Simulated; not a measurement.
# Ba2Ga2H2Sn2, PBE: a self-consistent calculation at fixed positions

Program: an electronic-structure code (development build), plane waves with its own PAW datasets. The cell is strained, with displaced atoms. It was generated, and needn't be a real material.

## Input

Lengths are in Å, energies in eV and positions fractional. Keys for the starting density, mixing and convergence are left out.

```yaml
crystal:
  lattice:
    - [6.978226, 4.045371, -0.015931]
    - [-2.295963, 3.993214, -0.00239]
    - [-0.007868, -0.00775, 5.349676]
  atoms:
    - { symbol: Ba, position: [0.982517, 0.021058, 0.982029] }
    - { symbol: Ba, position: [0.49902, 0.507894, 0.990578] }
    - { symbol: Ga, position: [0.299909, 0.97539, 0.497794] }
    - { symbol: Ga, position: [0.844606, 0.498336, 0.572584] }
    - { symbol: H, position: [0.33689, 0.968179, 0.885952] }
    - { symbol: H, position: [0.850729, 0.506502, 0.843664] }
    - { symbol: Sn, position: [0.175196, 0.489667, 0.441122] }
    - { symbol: Sn, position: [0.661598, 0.009905, 0.444905] }
kpoints:
  mp_grid: { grid: [3, 4, 4], shift: [0.5, 0.0, 0.0] }
magnetization:
  spin_polarized: false
scf:
  occupations: { method: fermi_dirac }
  lower_state_search: "off"
hamiltonian:
  pseudopotentials: { kind: paw }
  xc: pbe
basis:
  ecutwfc: 420
```

## Result

- Free energy: -31548.2194 eV per cell, -3943.5274 eV per atom (its zero depends on the PAW datasets)
- Energy extrapolated to zero smearing: -31548.2040 eV per cell
- Valence electrons: 76
- k-points at the start of the run: 26
- Spin: not polarised

Electrons near each atom are the smooth valence density's integral over a sphere (radii in Å: Ba 1.40, Ga 1.40, H 0.66, Sn 1.40). The spheres may overlap, only waves up to 11 Å⁻¹ are summed, and the values aren't ionic charges.

| Atom | Electrons |
|---|---|
| Ba 1 | 7.36 |
| Ba 2 | 7.35 |
| Ga 3 | 12.03 |
| Ga 4 | 12.27 |
| H 5 | 0.60 |
| H 6 | 0.76 |
| Sn 7 | 12.44 |
| Sn 8 | 12.27 |

Long-wave Fourier components of the smooth valence density, as its integral over the cell times exp(-iG·r), in electrons:

| h k l | d, Å | Re | Im |
|---|---|---|---|
| 1 0 0 | 8.066 | 2.11 | -1.21 |
| 0 0 1 | 5.350 | -28.5 | -0.74 |
| 0 1 0 | 4.606 | -0.13 | -0.10 |
| 1 0 -1 | 4.466 | 3.10 | -0.38 |
| 1 0 1 | 4.450 | -6.03 | 6.18 |
| 2 0 0 | 4.033 | -13.2 | 1.21 |
| 1 1 0 | 4.006 | -7.88 | -3.06 |
| 1 -1 0 | 3.994 | -11.4 | -0.01 |
| 0 1 -1 | 3.492 | -0.36 | 3.60 |
| 0 1 1 | 3.489 | -1.21 | -4.67 |
| 2 0 -1 | 3.227 | 36.5 | 0.25 |
| 2 0 1 | 3.214 | 16.1 | 4.18 |
| 1 1 -1 | 3.211 | 11.6 | 0.27 |
| 1 1 1 | 3.202 | 30.8 | 2.01 |

This state isn't known to be the ground state.
